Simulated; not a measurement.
# MnO6MoSr2, PBE: a self-consistent calculation at fixed positions

Program: an electronic-structure code (development build), plane waves with its own PAW datasets. The cell is a known structure type with other elements put in, at an estimated volume. It was generated, and needn't be a real material.

## Input

Lengths are in Å, energies in eV and positions fractional. Keys for the starting density, mixing and convergence are left out.

```yaml
crystal:
  lattice:
    - [0.0, 4.014347, 4.014347]
    - [4.014347, 0.0, 4.014347]
    - [4.014347, 4.014347, 0.0]
  atoms:
    - { symbol: Mn, position: [0.0, 0.0, 0.0] }
    - { symbol: O, position: [0.7357, 0.2643, 0.2643] }
    - { symbol: O, position: [0.2643, 0.7357, 0.2643] }
    - { symbol: O, position: [0.2643, 0.7357, 0.7357] }
    - { symbol: O, position: [0.7357, 0.2643, 0.7357] }
    - { symbol: O, position: [0.2643, 0.2643, 0.7357] }
    - { symbol: O, position: [0.7357, 0.7357, 0.2643] }
    - { symbol: Mo, position: [0.5, 0.5, 0.5] }
    - { symbol: Sr, position: [0.25, 0.25, 0.25] }
    - { symbol: Sr, position: [0.75, 0.75, 0.75] }
kpoints:
  mp_grid: { grid: [4, 4, 4], shift: [0.0, 0.0, 0.0] }
magnetization:
  spin_polarized: false
scf:
  occupations: { method: gaussian, width: 0.0273 }
  lower_state_search: "off"
hamiltonian:
  pseudopotentials: { kind: paw }
  xc: pbe
basis:
  ecutwfc: 420
```

## Result

- Free energy: -19355.0131 eV per cell, -1935.5013 eV per atom (its zero depends on the PAW datasets)
- Energy extrapolated to zero smearing: -19355.0082 eV per cell
- Valence electrons: 85
- k-points at the start of the run: 8
- Spin: not polarised

Electrons near each atom are the smooth valence density's integral over a sphere (radii in Å: Mn 1.40, O 0.95, Mo 1.40, Sr 1.40). The spheres may overlap, only waves up to 11 Å⁻¹ are summed, and the values aren't ionic charges.

| Atom | Electrons |
|---|---|
| Mn 1 | 14.48 |
| O 2 | 5.72 |
| O 3 | 5.72 |
| O 4 | 5.72 |
| O 5 | 5.72 |
| O 6 | 5.72 |
| O 7 | 5.72 |
| Mo 8 | 14.10 |
| Sr 9 | 7.99 |
| Sr 10 | 7.99 |

Long-wave Fourier components of the smooth valence density, as the integral over the cell of the density times exp(-iG·r), in electrons:

| h k l | d, Å | Re | Im |
|---|---|---|---|
| 0 0 1 | 4.635 | -0.75 | 0.00 |
| 0 1 0 | 4.635 | -0.75 | 0.00 |
| 1 0 0 | 4.635 | -0.75 | 0.00 |
| 1 1 1 | 4.635 | -0.75 | 0.00 |
| 0 1 1 | 4.014 | 19.7 | 0.00 |
| 1 0 1 | 4.014 | 19.7 | 0.00 |
| 1 1 0 | 4.014 | 19.7 | 0.00 |
| 0 1 -1 | 2.839 | 17.3 | 0.00 |
| 1 0 -1 | 2.839 | 17.3 | 0.00 |
| 1 1 2 | 2.839 | 17.3 | 0.00 |
| 1 -1 0 | 2.839 | 17.3 | 0.00 |
| 1 2 1 | 2.839 | 17.3 | 0.00 |
| 2 1 1 | 2.839 | 17.3 | 0.00 |
| 0 1 2 | 2.421 | 3.75 | 0.00 |

This state isn't known to be the ground state. Spin polarisation was switched off, and a magnetic state may lie much lower.
